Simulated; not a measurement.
# As3Sn4, a composed functional: a self-consistent calculation at fixed positions

Program: an electronic-structure code (development build), plane waves with its own PAW datasets. The cell is strained, with displaced atoms. It was generated, and needn't be a real material.

## Input

Lengths are in Å, energies in eV and positions fractional. Keys for the starting density, mixing and convergence are left out.

```yaml
crystal:
  lattice:
    - [0.666042, -3.951533, 0.061553]
    - [0.009684, 2.087849, -3.463468]
    - [11.774651, -0.029594, -0.051064]
  atoms:
    - { symbol: As, position: [0.01392, 0.964962, 0.995927] }
    - { symbol: Sn, position: [0.761472, 0.89339, 0.419467] }
    - { symbol: Sn, position: [0.274716, 0.118033, 0.565] }
    - { symbol: Sn, position: [0.434525, 0.710771, 0.860624] }
    - { symbol: Sn, position: [0.588134, 0.275858, 0.133211] }
    - { symbol: As, position: [0.126385, 0.57145, 0.281719] }
    - { symbol: As, position: [0.820037, 0.404172, 0.726248] }
kpoints:
  mp_grid: { grid: [5, 5, 2], shift: [0.0, 0.0, 0.5] }
magnetization:
  spin_polarized: false
scf:
  occupations: { method: fermi_dirac }
  lower_state_search: "off"
hamiltonian:
  pseudopotentials: { kind: paw }
  xc: { exchange: { rpw86: 0.82, b88: 0.18 }, correlation: lda }
basis:
  ecutwfc: 420
```

## Result

- Free energy: -39263.0759 eV per cell, -5609.0108 eV per atom (its zero depends on the PAW datasets)
- Energy extrapolated to zero smearing: -39263.0382 eV per cell
- Valence electrons: 101
- k-points at the start of the run: 25
- Spin: not polarised

Electrons near each atom are the smooth valence density's integral over a sphere (radii in Å: As 1.40, Sn 1.40). The spheres may overlap, only waves up to 11 Å⁻¹ are summed, and the values aren't ionic charges.

| Atom | Electrons |
|---|---|
| As 1 | 14.23 |
| Sn 2 | 12.42 |
| Sn 3 | 12.33 |
| Sn 4 | 12.32 |
| Sn 5 | 12.29 |
| As 6 | 14.15 |
| As 7 | 14.12 |

Long-wave Fourier components of the smooth valence density, as its integral over the cell times exp(-iG·r), in electrons:

| h k l | d, Å | Re | Im |
|---|---|---|---|
| 0 0 1 | 11.535 | 3.03 | -0.33 |
| 0 0 2 | 5.768 | -0.71 | 3.18 |
| 0 0 3 | 3.845 | 2.91 | -1.53 |
| 1 -1 0 | 3.495 | -3.11 | -5.48 |
| 1 -1 1 | 3.439 | 3.04 | -0.58 |
| 0 1 0 | 3.429 | 1.92 | 0.32 |
| 1 0 1 | 3.405 | -4.19 | -3.86 |
| 0 1 1 | 3.390 | 1.82 | 2.32 |
| 1 0 0 | 3.349 | 6.49 | 2.34 |
| 1 -1 -1 | 3.259 | -1.56 | -3.43 |
| 0 1 -1 | 3.192 | -3.07 | 2.95 |
| 1 0 2 | 3.187 | 1.16 | -1.11 |
| 1 -1 2 | 3.126 | 5.22 | -0.95 |
| 0 1 2 | 3.102 | 6.70 | 1.81 |

This state isn't known to be the ground state.
